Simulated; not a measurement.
# AlCu2Sc, revPBE: a self-consistent calculation at fixed positions

Program: an electronic-structure code (development build), plane waves with its own PAW datasets. The cell is a known structure type with other elements put in, then strained and with its atoms displaced. It was generated, and needn't be a real material.

## Input

Lengths are in Å, energies in eV and positions fractional. Keys for the starting density, mixing and convergence are left out.

```yaml
crystal:
  lattice:
    - [-0.028077, 3.043279, 3.057709]
    - [2.985707, -0.011982, 3.041614]
    - [2.994115, 3.035593, -0.020391]
  atoms:
    - { symbol: Al, position: [0.956511, 0.010061, 0.006024] }
    - { symbol: Cu, position: [0.218387, 0.317168, 0.256168] }
    - { symbol: Cu, position: [0.803044, 0.764667, 0.736814] }
    - { symbol: Sc, position: [0.509898, 0.429783, 0.540654] }
kpoints:
  mp_grid: { grid: [5, 5, 5], shift: [0.0, 0.5, 0.0] }
magnetization:
  spin_polarized: false
scf:
  occupations: { method: fermi_dirac }
  lower_state_search: "off"
hamiltonian:
  pseudopotentials: { kind: paw }
  xc: revpbe
basis:
  ecutwfc: 420
```

## Result

- Free energy: -15936.8268 eV per cell, -3984.2067 eV per atom (its zero depends on the PAW datasets)
- Energy extrapolated to zero smearing: -15936.8075 eV per cell
- Valence electrons: 52
- k-points at the start of the run: 63
- Spin: not polarised

Electrons near each atom are the smooth valence density's integral over a sphere (radii in Å: Al 1.40, Cu 1.40, Sc 1.40). The spheres may overlap, only waves up to 11 Å⁻¹ are summed, and the values aren't ionic charges.

| Atom | Electrons |
|---|---|
| Al 1 | 2.40 |
| Cu 2 | 18.82 |
| Cu 3 | 18.86 |
| Sc 4 | 9.95 |

Long-wave Fourier components of the smooth valence density, as the integral over the cell of the density times exp(-iG·r), in electrons:

| h k l | d, Å | Re | Im |
|---|---|---|---|
| 1 0 0 | 3.526 | 1.86 | 0.17 |
| 0 0 1 | 3.514 | -7.93 | 1.75 |
| 0 1 0 | 3.501 | -10.5 | -1.85 |
| 1 1 1 | 3.482 | -7.41 | -0.35 |
| 1 1 0 | 3.060 | -21.1 | 11.9 |
| 1 0 1 | 3.045 | -22.0 | -0.57 |
| 0 1 1 | 3.004 | -20.9 | 7.78 |
| 0 1 -1 | 2.160 | 26.3 | -3.71 |
| 2 1 1 | 2.157 | 25.7 | -8.03 |
| 1 0 -1 | 2.156 | 26.9 | -1.20 |
| 1 -1 0 | 2.146 | 25.1 | 1.95 |
| 1 1 2 | 2.132 | 27.1 | -7.17 |
| 1 2 1 | 2.131 | 23.6 | -10.2 |
| 2 1 0 | 1.848 | -10.6 | 1.71 |

This state isn't known to be the ground state.
